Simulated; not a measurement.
# KTl4O8, r2SCAN: a self-consistent calculation at fixed positions

Program: an electronic-structure code (development build), plane waves with its own PAW datasets. The cell is a known structure type with other elements put in, then strained and with its atoms displaced. It was generated, and needn't be a real material.

## Input

Lengths are in Å, energies in eV and positions fractional. Keys for the starting density, mixing and convergence are left out.

```yaml
crystal:
  lattice:
    - [0.002711, 0.004259, 3.489935]
    - [5.48035, -5.494561, 1.742529]
    - [5.541354, 5.558276, -1.733987]
  atoms:
    - { symbol: K, position: [0.561268, 0.021056, 0.026594] }
    - { symbol: Tl, position: [0.197329, 0.201067, 0.516518] }
    - { symbol: Tl, position: [0.307088, 0.483257, 0.177066] }
    - { symbol: Tl, position: [0.823805, 0.811851, 0.49519] }
    - { symbol: Tl, position: [0.648342, 0.545998, 0.805214] }
    - { symbol: O, position: [0.21849, 0.956233, 0.369871] }
    - { symbol: O, position: [0.186196, 0.627585, 0.929838] }
    - { symbol: O, position: [0.840327, 0.02739, 0.675883] }
    - { symbol: O, position: [0.843968, 0.356277, 0.052737] }
    - { symbol: O, position: [0.211157, 0.387643, 0.703761] }
    - { symbol: O, position: [0.544302, 0.284912, 0.352322] }
    - { symbol: O, position: [0.756378, 0.607329, 0.275795] }
    - { symbol: O, position: [0.476125, 0.683915, 0.618238] }
kpoints:
  mp_grid: { grid: [5, 3, 3], shift: [0.0, 0.0, 0.0] }
magnetization:
  spin_polarized: false
scf:
  occupations: { method: fermi_dirac }
  lower_state_search: "off"
hamiltonian:
  pseudopotentials: { kind: paw }
  xc: r2scan
basis:
  ecutwfc: 500
```

## Result

- Free energy: -51909.1906 eV per cell, -3993.0147 eV per atom (its zero depends on the PAW datasets)
- Energy extrapolated to zero smearing: -51909.0007 eV per cell
- Valence electrons: 109
- k-points at the start of the run: 23
- Spin: not polarised

Electrons near each atom are the smooth valence density's integral over a sphere (radii in Å: K 1.40, Tl 1.40, O 0.95). The spheres may overlap, only waves up to 11 Å⁻¹ are summed, and the values aren't ionic charges.

| Atom | Electrons |
|---|---|
| K 1 | 7.78 |
| Tl 2 | 11.28 |
| Tl 3 | 11.52 |
| Tl 4 | 11.27 |
| Tl 5 | 11.83 |
| O 6 | 5.53 |
| O 7 | 5.64 |
| O 8 | 5.46 |
| O 9 | 5.52 |
| O 10 | 5.59 |
| O 11 | 5.60 |
| O 12 | 5.59 |
| O 13 | 5.77 |

Long-wave Fourier components of the smooth valence density, as its integral over the cell times exp(-iG·r), in electrons:

| h k l | d, Å | Re | Im |
|---|---|---|---|
| 0 0 1 | 7.851 | -12.4 | 0.69 |
| 0 1 0 | 7.761 | -15.6 | 0.34 |
| 0 1 -1 | 5.528 | -11.9 | -0.43 |
| 0 1 1 | 5.511 | -21.2 | -2.24 |
| 0 0 2 | 3.925 | 4.66 | -4.11 |
| 0 2 0 | 3.881 | 9.95 | -4.15 |
| 0 1 -2 | 3.507 | 25.2 | -1.91 |
| 0 1 2 | 3.498 | 15.2 | 0.20 |
| 0 2 -1 | 3.483 | 13.9 | -3.62 |
| 0 2 1 | 3.474 | 29.0 | -3.11 |
| 1 0 0 | 3.330 | -6.34 | 0.29 |
| 1 1 0 | 3.329 | -4.82 | 2.58 |
| 1 1 -1 | 3.326 | 1.95 | 1.65 |
| 1 0 -1 | 3.326 | -1.36 | 0.64 |

This state isn't known to be the ground state.
